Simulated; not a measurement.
# Nd, r2SCAN +U with spin-orbit coupling: a self-consistent calculation at fixed positions

Program: an electronic-structure code (development build), plane waves with its own PAW datasets. The cell is a known structure type with other elements put in, at an estimated volume. It was generated, and needn't be a real material.

## Input

Lengths are in Å, energies in eV and positions fractional. Keys for the starting density, mixing and convergence are left out.

```yaml
crystal:
  lattice:
    - [-2.081175, 2.081175, 2.081175]
    - [2.081175, -2.081175, 2.081175]
    - [2.081175, 2.081175, -2.081175]
  atoms:
    - { symbol: Nd, position: [0.0, 0.0, 0.0], spin: 3, spin_axis: [-0.64423, -0.50769, -0.57203] }
kpoints:
  mp_grid: { grid: [6, 6, 6], shift: [0.5, 0.5, 0.5] }
magnetization:
  noncollinear: true
  spin_orbit: true
scf:
  occupations: { method: fermi_dirac }
hamiltonian:
  pseudopotentials: { kind: paw_fr }
  xc: r2scan
  hubbard:
    projectors: all-electron-ortho-atomic
    sites: [{ species: Nd, l: f, u_eff: 4.25 }]
basis:
  ecutwfc: 500
```

## Result

- Free energy: -7328.9126 eV per cell, -7328.9126 eV per atom (its zero depends on the PAW datasets)
- Energy extrapolated to zero smearing: -7328.8843 eV per cell
- Valence electrons: 14
- k-points at the start of the run: 108
- Spin: spinor wavefunctions
- Total spin moment of the cell: about (-2.4, -1.9, -2.2) μB

Electrons near each atom are the smooth valence density's integral over a sphere (radii in Å: Nd 1.40). The spheres may overlap, only waves up to 11 Å⁻¹ are summed, and the values aren't ionic charges. The spin moments are the program's own, under a smooth weight round each atom that overlaps its neighbours', so an atom can show some of a neighbour's spin and they needn't add up to the total.

| Atom | Electrons | Spin moment (x, y, z), μB |
|---|---|---|
| Nd 1 | 11.47 | -1.96, -1.54, -1.74 |

Eigenvalues of the Hubbard occupation matrices (spin and orbital together):

- Nd 1 4f: 0.00 0.00 0.00 0.00 0.00 0.00 0.00 0.00 0.01 0.01 0.01 1.00 1.00 1.00

Long-wave Fourier components of the smooth valence density, as its integral over the cell times exp(-iG·r), in electrons:

| h k l | d, Å | Re | Im |
|---|---|---|---|
| 0 0 1 | 2.943 | 6.28 | 0.00 |
| 0 1 0 | 2.943 | 6.27 | 0.00 |
| 0 1 -1 | 2.943 | 6.28 | 0.00 |
| 1 0 0 | 2.943 | 6.27 | 0.00 |
| 1 0 -1 | 2.943 | 6.28 | 0.00 |
| 1 -1 0 | 2.943 | 6.27 | 0.00 |
| 1 1 -1 | 2.081 | 3.55 | 0.00 |
| 1 -1 1 | 2.081 | 3.55 | 0.00 |
| 1 -1 -1 | 2.081 | 3.55 | 0.00 |
| 0 1 1 | 1.699 | 1.86 | 0.00 |
| 0 1 -2 | 1.699 | 1.85 | 0.00 |
| 0 2 -1 | 1.699 | 1.86 | 0.00 |
| 1 0 1 | 1.699 | 1.86 | 0.00 |
| 1 0 -2 | 1.699 | 1.85 | 0.00 |

This state isn't known to be the ground state. An open f shell has many self-consistent states, and a run often ends in a higher one.
